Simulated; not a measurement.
# AsTh, r2SCAN: a self-consistent calculation at fixed positions

Program: an electronic-structure code (development build), plane waves with its own PAW datasets. The cell is a known structure type with other elements put in, then strained and with its atoms displaced. It was generated, and needn't be a real material.

## Input

Lengths are in Å, energies in eV and positions fractional. Keys for the starting density, mixing and convergence are left out.

```yaml
crystal:
  lattice:
    - [0.000996, 3.100274, 3.080916]
    - [3.104507, -0.053521, 3.135433]
    - [3.010959, 3.061242, 0.040028]
  atoms:
    - { symbol: As, position: [0.43809, 0.498818, 0.53878] }
    - { symbol: Th, position: [0.972383, 0.952147, 0.049841] }
kpoints:
  mp_grid: { grid: [5, 5, 5], shift: [0.5, 0.0, 0.0] }
magnetization:
  spin_polarized: false
scf:
  occupations: { method: fermi_dirac }
  lower_state_search: "off"
hamiltonian:
  pseudopotentials: { kind: paw }
  xc: r2scan
basis:
  ecutwfc: 500
```

## Result

- Free energy: -18112.1579 eV per cell, -9056.0789 eV per atom (its zero depends on the PAW datasets)
- Energy extrapolated to zero smearing: -18112.1361 eV per cell
- Valence electrons: 27
- k-points at the start of the run: 63
- Spin: not polarised

Electrons near each atom are the smooth valence density's integral over a sphere (radii in Å: As 1.40, Th 1.40). The spheres may overlap, only waves up to 11 Å⁻¹ are summed, and the values aren't ionic charges.

| Atom | Electrons |
|---|---|
| As 1 | 14.28 |
| Th 2 | 8.44 |

Long-wave Fourier components of the smooth valence density, as its integral over the cell times exp(-iG·r), in electrons:

| h k l | d, Å | Re | Im |
|---|---|---|---|
| 0 1 0 | 3.639 | -6.36 | 1.50 |
| 1 1 1 | 3.556 | -6.10 | -0.90 |
| 1 0 0 | 3.554 | -5.38 | -3.40 |
| 0 0 1 | 3.494 | -6.10 | 1.16 |
| 1 0 1 | 3.106 | 14.2 | 0.94 |
| 1 1 0 | 3.087 | 13.0 | 5.80 |
| 0 1 1 | 3.055 | 13.8 | -2.44 |
| 1 -1 0 | 2.212 | 8.92 | 2.74 |
| 1 2 1 | 2.206 | 9.19 | 1.96 |
| 0 1 -1 | 2.194 | 8.87 | 2.85 |
| 2 1 1 | 2.185 | 8.14 | 4.53 |
| 1 1 2 | 2.146 | 9.03 | -0.91 |
| 1 0 -1 | 2.139 | 7.40 | 5.17 |
| 1 -1 1 | 1.893 | -5.87 | -1.27 |

This state isn't known to be the ground state.
